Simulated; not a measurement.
# Al2As2, r2SCAN: a self-consistent calculation at fixed positions

Program: an electronic-structure code (development build), plane waves with its own PAW datasets. The cell is strained, with displaced atoms. It was generated, and needn't be a real material.

## Input

Lengths are in Å, energies in eV and positions fractional. Keys for the starting density, mixing and convergence are left out.

```yaml
crystal:
  lattice:
    - [-2.890131, -0.065938, 2.785073]
    - [2.86707, 0.109234, 2.762013]
    - [0.175172, 5.767474, 0.043296]
  atoms:
    - { symbol: Al, position: [0.987645, 0.952594, 0.000446] }
    - { symbol: Al, position: [0.481869, 0.519813, 0.510619] }
    - { symbol: As, position: [0.988289, 0.46802, 0.245429] }
    - { symbol: As, position: [0.512802, 0.045227, 0.746883] }
kpoints:
  mp_grid: { grid: [5, 5, 3], shift: [0.0, 0.0, 0.5] }
magnetization:
  spin_polarized: false
scf:
  occupations: { method: fermi_dirac, width: 0.0654 }
  lower_state_search: "off"
hamiltonian:
  pseudopotentials: { kind: paw }
  xc: r2scan
basis:
  ecutwfc: 500
```

## Result

- Free energy: -10811.9914 eV per cell, -2702.9979 eV per atom (its zero depends on the PAW datasets)
- Energy extrapolated to zero smearing: -10811.9914 eV per cell
- Valence electrons: 36
- k-points at the start of the run: 38
- Spin: not polarised

Electrons near each atom are the smooth valence density's integral over a sphere (radii in Å: Al 1.40, As 1.40). The spheres may overlap, only waves up to 11 Å⁻¹ are summed, and the values aren't ionic charges.

| Atom | Electrons |
|---|---|
| Al 1 | 2.17 |
| Al 2 | 2.17 |
| As 3 | 14.33 |
| As 4 | 14.39 |

Long-wave Fourier components of the smooth valence density, as the integral over the cell of the density times exp(-iG·r), in electrons:

| h k l | d, Å | Re | Im |
|---|---|---|---|
| 0 0 1 | 5.759 | 0.12 | 0.10 |
| 1 0 0 | 4.009 | 0.00 | 1.79 |
| 0 1 0 | 3.974 | -0.27 | -5.24 |
| 0 1 1 | 3.356 | 1.74 | 21.2 |
| 1 0 -1 | 3.340 | 1.97 | 21.8 |
| 1 0 1 | 3.244 | 1.68 | -21.2 |
| 0 1 -1 | 3.192 | -0.23 | -20.4 |
| 0 0 2 | 2.880 | -18.9 | -1.02 |
| 1 -1 0 | 2.874 | -18.6 | -0.75 |
| 1 1 0 | 2.773 | -17.5 | 0.99 |
| 1 -1 -1 | 2.637 | -3.09 | -0.12 |
| 1 1 1 | 2.514 | -5.62 | 0.17 |
| 1 -1 1 | 2.512 | 2.79 | 0.16 |
| 1 1 -1 | 2.483 | 5.36 | -0.35 |

This state isn't known to be the ground state.
